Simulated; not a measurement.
# Ni2Si2Tm, PBE: a self-consistent calculation at fixed positions

Program: an electronic-structure code (development build), plane waves with its own PAW datasets. The cell is strained, with displaced atoms. It was generated, and needn't be a real material.

## Input

Lengths are in Å, energies in eV and positions fractional. Keys for the starting density, mixing and convergence are left out.

```yaml
crystal:
  lattice:
    - [-0.021806, 3.973639, 0.076495]
    - [3.838119, -0.021806, 0.093875]
    - [1.794038, 1.882926, -4.488794]
  atoms:
    - { symbol: Ni, position: [0.751164, 0.246231, 0.491271] }
    - { symbol: Ni, position: [0.275325, 0.752056, 0.485222] }
    - { symbol: Si, position: [0.364352, 0.374328, 0.25674] }
    - { symbol: Si, position: [0.618652, 0.623079, 0.756747] }
    - { symbol: Tm, position: [0.995683, 0.017517, 0.992409] }
kpoints:
  mp_grid: { grid: [5, 5, 4], shift: [0.5, 0.5, 0.0] }
magnetization:
  spin_polarized: false
scf:
  occupations: { method: fermi_dirac }
  lower_state_search: "off"
hamiltonian:
  pseudopotentials: { kind: paw }
  xc: pbe
basis:
  ecutwfc: 420
```

## Result

- Free energy: -25865.8153 eV per cell, -5173.1631 eV per atom (its zero depends on the PAW datasets)
- Energy extrapolated to zero smearing: -25865.5970 eV per cell
- Valence electrons: 67
- k-points at the start of the run: 51
- Spin: not polarised

Electrons near each atom are the smooth valence density's integral over a sphere (radii in Å: Ni 1.38, Si 1.40, Tm 1.40). The spheres may overlap, only waves up to 11 Å⁻¹ are summed, and the values aren't ionic charges.

| Atom | Electrons |
|---|---|
| Ni 1 | 18.18 |
| Ni 2 | 18.21 |
| Si 3 | 4.13 |
| Si 4 | 3.89 |
| Tm 5 | 21.00 |

Long-wave Fourier components of the smooth valence density, as the integral over the cell of the density times exp(-iG·r), in electrons:

| h k l | d, Å | Re | Im |
|---|---|---|---|
| 0 0 1 | 4.567 | -12.5 | -1.43 |
| 1 0 0 | 3.696 | 12.8 | 0.53 |
| 0 1 0 | 3.600 | 15.4 | -1.93 |
| 1 0 1 | 3.590 | 16.6 | 1.26 |
| 0 1 1 | 3.474 | 14.8 | -0.99 |
| 1 -1 0 | 2.776 | -9.48 | 4.48 |
| 1 1 1 | 2.741 | -9.45 | -0.39 |
| 1 0 -1 | 2.464 | 16.9 | -0.58 |
| 0 1 -1 | 2.444 | 13.4 | -2.08 |
| 1 1 0 | 2.419 | 37.5 | -2.99 |
| 1 -1 1 | 2.381 | 37.1 | 2.09 |
| 1 0 2 | 2.371 | 13.0 | 1.57 |
| 1 -1 -1 | 2.364 | 36.7 | -2.65 |
| 0 1 2 | 2.329 | 13.3 | -0.31 |

This state isn't known to be the ground state. Spin polarisation was switched off, and a magnetic state may lie much lower.
